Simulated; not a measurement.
# Si6P3Er2, a composed functional: a self-consistent calculation at fixed positions

Program: an electronic-structure code (development build), plane waves with its own PAW datasets. The cell is a known structure type with other elements put in, at an estimated volume. It was generated, and needn't be a real material.

## Input

Lengths are in Å, energies in eV and positions fractional. Keys for the starting density, mixing and convergence are left out.

```yaml
crystal:
  lattice:
    - [4.551643, 5.101907, 0.0]
    - [4.551643, -5.101907, 0.0]
    - [0.0, 0.0, -4.092401]
  atoms:
    - { symbol: Si, position: [0.326, 0.326, 0.5] }
    - { symbol: Si, position: [0.674, 0.674, 0.5] }
    - { symbol: P, position: [0.0, 0.0, 0.5] }
    - { symbol: Si, position: [0.391, 0.077, 0.5] }
    - { symbol: Si, position: [0.609, 0.923, 0.5] }
    - { symbol: Si, position: [0.077, 0.391, 0.5] }
    - { symbol: Si, position: [0.923, 0.609, 0.5] }
    - { symbol: P, position: [0.2246, 0.2246, 0.0] }
    - { symbol: P, position: [0.7754, 0.7754, 0.0] }
    - { symbol: Er, position: [0.2728, 0.7272, 0.0] }
    - { symbol: Er, position: [0.7272, 0.2728, 0.0] }
kpoints:
  mp_grid: { grid: [3, 3, 5], shift: [0.5, 0.5, 0.5] }
magnetization:
  spin_polarized: false
scf:
  occupations: { method: fermi_dirac }
  lower_state_search: "off"
hamiltonian:
  pseudopotentials: { kind: paw }
  xc:
    exchange: { pbe: { weight: 1.0, kappa: 0.697, mu: 0.1885 } }
    correlation: lyp
basis:
  ecutwfc: 420
```

## Result

- Free energy: -30086.6451 eV per cell, -2735.1496 eV per atom (its zero depends on the PAW datasets)
- Energy extrapolated to zero smearing: -30086.0916 eV per cell
- Valence electrons: 83
- k-points at the start of the run: 12
- Spin: not polarised

Electrons near each atom are the smooth valence density's integral over a sphere (radii in Å: Si 1.40, P 1.39, Er 1.40). The spheres may overlap, only waves up to 11 Å⁻¹ are summed, and the values aren't ionic charges.

| Atom | Electrons |
|---|---|
| Si 1 | 4.88 |
| Si 2 | 4.88 |
| P 3 | 4.38 |
| Si 4 | 4.45 |
| Si 5 | 4.45 |
| Si 6 | 4.45 |
| Si 7 | 4.45 |
| P 8 | 4.84 |
| P 9 | 4.84 |
| Er 10 | 19.97 |
| Er 11 | 19.97 |

Long-wave Fourier components of the smooth valence density, as its integral over the cell times exp(-iG·r), in electrons:

| h k l | d, Å | Re | Im |
|---|---|---|---|
| 0 1 0 | 6.793 | -2.45 | 0.00 |
| 1 0 0 | 6.793 | -2.45 | 0.00 |
| 1 -1 0 | 5.102 | -23.9 | 0.00 |
| 1 1 0 | 4.552 | 20.6 | 0.00 |
| 0 0 1 | 4.092 | 24.5 | 0.00 |
| 0 1 1 | 3.505 | -4.97 | 0.00 |
| 0 1 -1 | 3.505 | -4.97 | 0.00 |
| 1 0 1 | 3.505 | -4.97 | 0.00 |
| 1 0 -1 | 3.505 | -4.97 | 0.00 |
| 0 2 0 | 3.396 | -31.5 | 0.00 |
| 2 0 0 | 3.396 | -31.5 | 0.00 |
| 1 -1 1 | 3.192 | -27.5 | 0.00 |
| 1 -1 -1 | 3.192 | -27.5 | 0.00 |
| 1 -2 0 | 3.186 | 13.5 | 0.00 |

This state isn't known to be the ground state.
